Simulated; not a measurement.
# Cr2F6, PBE +U: a self-consistent calculation at fixed positions

Program: an electronic-structure code (development build), plane waves with its own PAW datasets. The cell matches entry 2102657 of the Crystallography Open Database, at 0.980 times its volume per atom.

## Input

Lengths are in Å, energies in eV and positions fractional. Keys for the starting density, mixing and convergence are left out.

```yaml
crystal:
  lattice:
    - [2.31635811, 1.33734803, 4.36792857]
    - [-2.31635811, 1.33734803, 4.36792857]
    - [0.0, -2.67469607, 4.36792857]
  atoms:
    - { symbol: Cr, position: [0.0, 0.0, 0.0] }
    - { symbol: Cr, position: [0.5, 0.5, 0.5] }
    - { symbol: F, position: [0.908, 0.592, 0.25] }
    - { symbol: F, position: [0.25, 0.908, 0.592] }
    - { symbol: F, position: [0.592, 0.25, 0.908] }
    - { symbol: F, position: [0.092, 0.408, 0.75] }
    - { symbol: F, position: [0.75, 0.092, 0.408] }
    - { symbol: F, position: [0.408, 0.75, 0.092] }
kpoints:
  mp_grid: { grid: [5, 5, 5], shift: [0.0, 0.0, 0.0] }
magnetization:
  spin_polarized: true
scf:
  occupations: { method: fermi_dirac }
hamiltonian:
  pseudopotentials: { kind: paw }
  xc: pbe
  hubbard:
    projectors: all-electron-ortho-atomic
    sites: [{ species: Cr, l: d, u_eff: 3.59 }]
basis:
  ecutwfc: 420
```

## Result

- Free energy: -11605.8535 eV per cell, -1450.7317 eV per atom (its zero depends on the PAW datasets)
- Energy extrapolated to zero smearing: -11605.8535 eV per cell
- Valence electrons: 70
- k-points at the start of the run: 63 (the crystal's symmetry wasn't imposed)
- Spin: collinear
- Total spin moment of the cell: about -6.0 μB

Electrons near each atom are the smooth valence density's integral over a sphere (radii in Å: Cr 1.40, F 0.96). The spheres may overlap, only waves up to 11 Å⁻¹ are summed, and the values aren't ionic charges. The spin moments are the program's own, from other spheres that don't overlap.

| Atom | Electrons | Spin moment, μB |
|---|---|---|
| Cr 1 | 14.61 | -2.37 |
| Cr 2 | 14.61 | -2.37 |
| F 3 | 6.80 | -0.02 |
| F 4 | 6.80 | -0.02 |
| F 5 | 6.80 | -0.02 |
| F 6 | 6.80 | -0.02 |
| F 7 | 6.80 | -0.02 |
| F 8 | 6.80 | -0.02 |

Long-wave Fourier components of the smooth valence density, as its integral over the cell times exp(-iG·r), in electrons:

| h k l | d, Å | Re | Im |
|---|---|---|---|
| 0 1 1 | 3.421 | 20.8 | 0.00 |
| 1 0 1 | 3.421 | 20.8 | 0.00 |
| 1 1 0 | 3.421 | 20.8 | 0.00 |
| 1 2 1 | 2.538 | 15.4 | 0.00 |
| 2 1 1 | 2.538 | 15.4 | 0.00 |
| 1 1 2 | 2.538 | 15.4 | 0.00 |
| 1 -1 0 | 2.316 | 1.52 | 0.00 |
| 0 1 -1 | 2.316 | 1.52 | 0.00 |
| 1 0 -1 | 2.316 | 1.52 | 0.00 |
| 2 2 2 | 2.184 | -11.7 | 0.00 |
| 0 2 1 | 2.046 | -21.2 | 0.00 |
| 2 0 1 | 2.046 | 21.2 | 0.00 |
| 0 1 2 | 2.046 | 21.2 | 0.00 |
| 1 0 2 | 2.046 | -21.2 | 0.00 |

This state isn't known to be the ground state.
